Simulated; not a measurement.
# FeF6Rb2Na, r2SCAN: a self-consistent calculation at fixed positions

Program: an electronic-structure code (development build), plane waves with its own PAW datasets. The cell is disordered. It was generated, and needn't be a real material.

## Input

Lengths are in Å, energies in eV and positions fractional. Keys for the starting density, mixing and convergence are left out.

```yaml
crystal:
  lattice:
    - [5.938813, -0.115714, 0.156239]
    - [-0.756587, 5.632037, -0.601534]
    - [-0.357603, 0.389413, 5.146946]
  atoms:
    - { symbol: Fe, position: [0.59807, 0.837603, 0.540938] }
    - { symbol: F, position: [0.269682, 0.425928, 0.222206] }
    - { symbol: F, position: [0.320502, 0.832708, 0.793964] }
    - { symbol: F, position: [0.86995, 0.312566, 0.210481] }
    - { symbol: F, position: [0.160195, 0.013267, 0.649427] }
    - { symbol: F, position: [0.640141, 0.383061, 0.347639] }
    - { symbol: F, position: [0.181321, 0.188037, 0.394818] }
    - { symbol: Rb, position: [0.923541, 0.867233, 0.068042] }
    - { symbol: Rb, position: [0.531534, 0.31401, 0.839618] }
    - { symbol: Na, position: [0.060433, 0.530345, 0.571159] }
kpoints:
  mp_grid: { grid: [3, 3, 4], shift: [0.0, 0.0, 0.5] }
magnetization:
  spin_polarized: false
scf:
  occupations: { method: fermi_dirac }
  lower_state_search: "off"
hamiltonian:
  pseudopotentials: { kind: paw }
  xc: r2scan
total_charge: 1
basis:
  ecutwfc: 500
```

## Result

- Free energy: -17381.9619 eV per cell, -1738.1962 eV per atom (its zero depends on the PAW datasets)
- Energy extrapolated to zero smearing: -17381.8351 eV per cell
- Valence electrons: 84
- k-points at the start of the run: 18
- Spin: not polarised

Electrons near each atom are the smooth valence density's integral over a sphere (radii in Å: Fe 1.40, F 0.96, Rb 1.40, Na 1.40). The spheres may overlap, only waves up to 11 Å⁻¹ are summed, and the values aren't ionic charges.

| Atom | Electrons |
|---|---|
| Fe 1 | 14.76 |
| F 2 | 6.61 |
| F 3 | 6.69 |
| F 4 | 6.63 |
| F 5 | 6.65 |
| F 6 | 6.60 |
| F 7 | 6.58 |
| Rb 8 | 7.45 |
| Rb 9 | 7.48 |
| Na 10 | 8.22 |

Long-wave Fourier components of the smooth valence density, as its integral over the cell times exp(-iG·r), in electrons:

| h k l | d, Å | Re | Im |
|---|---|---|---|
| 1 0 0 | 5.864 | -2.04 | -4.40 |
| 0 1 0 | 5.644 | 0.39 | -2.12 |
| 0 0 1 | 5.167 | -19.0 | -0.79 |
| 1 -1 0 | 4.424 | 1.36 | 2.73 |
| 1 0 -1 | 3.973 | -3.62 | 9.40 |
| 0 1 -1 | 3.866 | 15.8 | -17.2 |
| 1 0 1 | 3.787 | 11.6 | -6.52 |
| 1 1 0 | 3.783 | -4.58 | -6.85 |
| 0 1 1 | 3.758 | -18.2 | 8.86 |
| 1 -1 -1 | 3.384 | -4.67 | -2.06 |
| 1 -1 1 | 3.338 | 7.00 | -17.3 |
| 1 1 -1 | 3.128 | 13.4 | 12.9 |
| 1 1 1 | 2.982 | 20.4 | 10.3 |
| 2 0 0 | 2.932 | -1.02 | -16.6 |

This state isn't known to be the ground state.
